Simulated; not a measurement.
# Ba2YO6Re, a composed functional: a self-consistent calculation at fixed positions

Program: an electronic-structure code (development build), plane waves with its own PAW datasets. The cell is strained, with displaced atoms. It was generated, and needn't be a real material.

## Input

Lengths are in Å, energies in eV and positions fractional. Keys for the starting density, mixing and convergence are left out.

```yaml
crystal:
  lattice:
    - [-0.089235, 4.175936, 4.161075]
    - [4.096576, -0.011768, 4.083608]
    - [4.101927, 4.103819, -0.017118]
  atoms:
    - { symbol: Ba, position: [0.270062, 0.240314, 0.241099] }
    - { symbol: Ba, position: [0.765339, 0.752776, 0.753713] }
    - { symbol: "Y", position: [0.500519, 0.52526, 0.494265] }
    - { symbol: O, position: [0.738187, 0.268404, 0.251277] }
    - { symbol: O, position: [0.244692, 0.768068, 0.232974] }
    - { symbol: O, position: [0.229334, 0.773439, 0.740884] }
    - { symbol: O, position: [0.760317, 0.23688, 0.739399] }
    - { symbol: O, position: [0.259912, 0.241267, 0.752657] }
    - { symbol: O, position: [0.752404, 0.758052, 0.229119] }
    - { symbol: Re, position: [0.978869, 0.011608, 0.012623] }
kpoints:
  mp_grid: { grid: [4, 4, 4], shift: [0.0, 0.0, 0.0] }
magnetization:
  spin_polarized: false
scf:
  occupations: { method: fermi_dirac }
  lower_state_search: "off"
hamiltonian:
  pseudopotentials: { kind: paw }
  xc: { exchange: r2scan, correlation: pbe }
basis:
  ecutwfc: 500
```

## Result

- Free energy: -30089.0490 eV per cell, -3008.9049 eV per atom (its zero depends on the PAW datasets)
- Energy extrapolated to zero smearing: -30088.9479 eV per cell
- Valence electrons: 82
- k-points at the start of the run: 36
- Spin: not polarised

Electrons near each atom are the smooth valence density's integral over a sphere (radii in Å: Ba 1.40, Y 1.40, O 0.95, Re 1.40). The spheres may overlap, only waves up to 11 Å⁻¹ are summed, and the values aren't ionic charges.

| Atom | Electrons |
|---|---|
| Ba 1 | 7.38 |
| Ba 2 | 7.39 |
| Y 3 | 9.71 |
| O 4 | 5.76 |
| O 5 | 5.75 |
| O 6 | 5.76 |
| O 7 | 5.76 |
| O 8 | 5.71 |
| O 9 | 5.82 |
| Re 10 | 13.77 |

Long-wave Fourier components of the smooth valence density, as its integral over the cell times exp(-iG·r), in electrons:

| h k l | d, Å | Re | Im |
|---|---|---|---|
| 1 0 0 | 4.872 | 3.77 | 1.51 |
| 0 0 1 | 4.761 | 4.57 | -1.02 |
| 0 1 0 | 4.753 | 5.81 | 0.35 |
| 1 1 1 | 4.735 | 1.40 | 0.76 |
| 1 0 1 | 4.145 | 17.3 | 2.62 |
| 0 1 1 | 4.142 | 17.1 | -0.36 |
| 1 1 0 | 4.130 | 17.2 | 0.19 |
| 1 -1 0 | 2.960 | 10.8 | -0.91 |
| 1 0 -1 | 2.958 | 10.5 | -0.14 |
| 2 1 1 | 2.946 | 10.5 | -0.31 |
| 0 1 -1 | 2.905 | 10.4 | -0.91 |
| 1 1 2 | 2.901 | 10.3 | -2.36 |
| 1 2 1 | 2.892 | 10.0 | -1.13 |
| 1 -1 -1 | 2.530 | 3.38 | 1.24 |

This state isn't known to be the ground state.
